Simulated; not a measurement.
# BTe2, PBE: a self-consistent calculation at fixed positions

Program: an electronic-structure code (development build), plane waves with its own PAW datasets. The cell is a known structure type with other elements put in, at an estimated volume. It was generated, and needn't be a real material.

## Input

Lengths are in Å, energies in eV and positions fractional. Keys for the starting density, mixing and convergence are left out.

```yaml
crystal:
  lattice:
    - [4.094384, 0.0, 0.0]
    - [-2.047192, 3.545841, 0.0]
    - [0.0, 0.0, 6.418998]
  atoms:
    - { symbol: B, position: [0.0, 0.0, 0.0] }
    - { symbol: Te, position: [0.33333, 0.66667, 0.265] }
    - { symbol: Te, position: [0.66667, 0.33333, 0.735] }
kpoints:
  mp_grid: { grid: [5, 5, 3], shift: [0.0, 0.0, 0.5] }
magnetization:
  spin_polarized: false
scf:
  occupations: { method: fermi_dirac, width: 0.044 }
  lower_state_search: "off"
hamiltonian:
  pseudopotentials: { kind: paw }
  xc: pbe
basis:
  ecutwfc: 420
```

## Result

- Free energy: -14111.8522 eV per cell, -4703.9507 eV per atom (its zero depends on the PAW datasets)
- Energy extrapolated to zero smearing: -14111.8355 eV per cell
- Valence electrons: 35
- k-points at the start of the run: 12
- Spin: not polarised

Electrons near each atom are the smooth valence density's integral over a sphere (radii in Å: B 1.15, Te 1.40). The spheres may overlap, only waves up to 11 Å⁻¹ are summed, and the values aren't ionic charges.

| Atom | Electrons |
|---|---|
| B 1 | 1.99 |
| Te 2 | 13.81 |
| Te 3 | 13.81 |

Long-wave Fourier components of the smooth valence density, as its integral over the cell times exp(-iG·r), in electrons:

| h k l | d, Å | Re | Im |
|---|---|---|---|
| 0 0 1 | 6.419 | -0.15 | 0.00 |
| 0 1 0 | 3.546 | -9.05 | 0.00 |
| 1 0 0 | 3.546 | -9.05 | 0.00 |
| 1 -1 0 | 3.546 | -9.05 | 0.00 |
| 0 0 2 | 3.209 | -18.0 | 0.00 |
| 1 0 1 | 3.104 | -14.4 | 0.00 |
| 1 0 -1 | 3.104 | 18.7 | 0.00 |
| 1 -1 1 | 3.104 | 18.7 | 0.00 |
| 1 -1 -1 | 3.104 | -14.4 | 0.00 |
| 0 1 1 | 3.104 | 18.7 | 0.00 |
| 0 1 -1 | 3.104 | -14.4 | 0.00 |
| 0 1 2 | 2.380 | 5.49 | 0.00 |
| 0 1 -2 | 2.380 | 10.3 | 0.00 |
| 1 0 2 | 2.380 | 10.3 | 0.00 |

This state isn't known to be the ground state.
